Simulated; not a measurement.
# B2Ba6P4, r2SCAN: a self-consistent calculation at fixed positions

Program: an electronic-structure code (development build), plane waves with its own PAW datasets. The cell is a known structure type with other elements put in, at an estimated volume. It was generated, and needn't be a real material.

## Input

Lengths are in Å, energies in eV and positions fractional. Keys for the starting density, mixing and convergence are left out.

```yaml
crystal:
  lattice:
    - [4.537411, 4.392716, 0.0]
    - [4.537411, -4.392716, 0.0]
    - [3.144126, 0.0, -8.395947]
  atoms:
    - { symbol: B, position: [0.2147, 0.7853, 0.75] }
    - { symbol: B, position: [0.7853, 0.2147, 0.25] }
    - { symbol: Ba, position: [0.15627, 0.84373, 0.25] }
    - { symbol: Ba, position: [0.84373, 0.15627, 0.75] }
    - { symbol: P, position: [0.09941, 0.65795, 0.64484] }
    - { symbol: P, position: [0.34205, 0.90059, 0.85516] }
    - { symbol: P, position: [0.90059, 0.34205, 0.35516] }
    - { symbol: P, position: [0.65795, 0.09941, 0.14484] }
    - { symbol: Ba, position: [0.34199, 0.24225, 0.4823] }
    - { symbol: Ba, position: [0.75775, 0.65801, 0.0177] }
    - { symbol: Ba, position: [0.65801, 0.75775, 0.5177] }
    - { symbol: Ba, position: [0.24225, 0.34199, 0.9823] }
kpoints:
  mp_grid: { grid: [3, 3, 2], shift: [0.0, 0.0, 0.0] }
magnetization:
  spin_polarized: false
scf:
  occupations: { method: gaussian, width: 0.0437 }
  lower_state_search: "off"
hamiltonian:
  pseudopotentials: { kind: paw }
  xc: r2scan
total_charge: 2
basis:
  ecutwfc: 500
```

## Result

- Free energy: -39163.0799 eV per cell, -3263.5900 eV per atom (its zero depends on the PAW datasets)
- Energy extrapolated to zero smearing: -39163.0769 eV per cell
- Valence electrons: 84
- k-points at the start of the run: 8
- Spin: not polarised

Electrons near each atom are the smooth valence density's integral over a sphere (radii in Å: B 1.15, Ba 1.40, P 1.39). The spheres may overlap, only waves up to 11 Å⁻¹ are summed, and the values aren't ionic charges.

| Atom | Electrons |
|---|---|
| B 1 | 3.43 |
| B 2 | 3.43 |
| Ba 3 | 7.35 |
| Ba 4 | 7.35 |
| P 5 | 4.83 |
| P 6 | 4.83 |
| P 7 | 4.83 |
| P 8 | 4.83 |
| Ba 9 | 7.36 |
| Ba 10 | 7.36 |
| Ba 11 | 7.36 |
| Ba 12 | 7.36 |

Long-wave Fourier components of the smooth valence density, as its integral over the cell times exp(-iG·r), in electrons:

| h k l | d, Å | Re | Im |
|---|---|---|---|
| 0 1 0 | 6.108 | 4.07 | 0.00 |
| 1 0 0 | 6.108 | 4.07 | 0.00 |
| 0 1 1 | 5.665 | -3.94 | 0.00 |
| 1 0 1 | 5.665 | 3.94 | 0.00 |
| 0 1 -1 | 4.436 | 0.80 | 0.00 |
| 1 0 -1 | 4.436 | -0.80 | 0.00 |
| 1 -1 0 | 4.393 | -1.73 | 0.00 |
| 1 1 0 | 4.249 | -3.33 | 0.00 |
| 0 0 2 | 4.198 | 3.16 | 0.00 |
| 0 1 2 | 3.956 | -6.26 | 0.00 |
| 1 0 2 | 3.956 | -6.26 | 0.00 |
| 1 -1 1 | 3.892 | -5.59 | 0.00 |
| 1 -1 -1 | 3.892 | 5.59 | 0.00 |
| 1 1 2 | 3.706 | -20.6 | 0.00 |

This state isn't known to be the ground state.
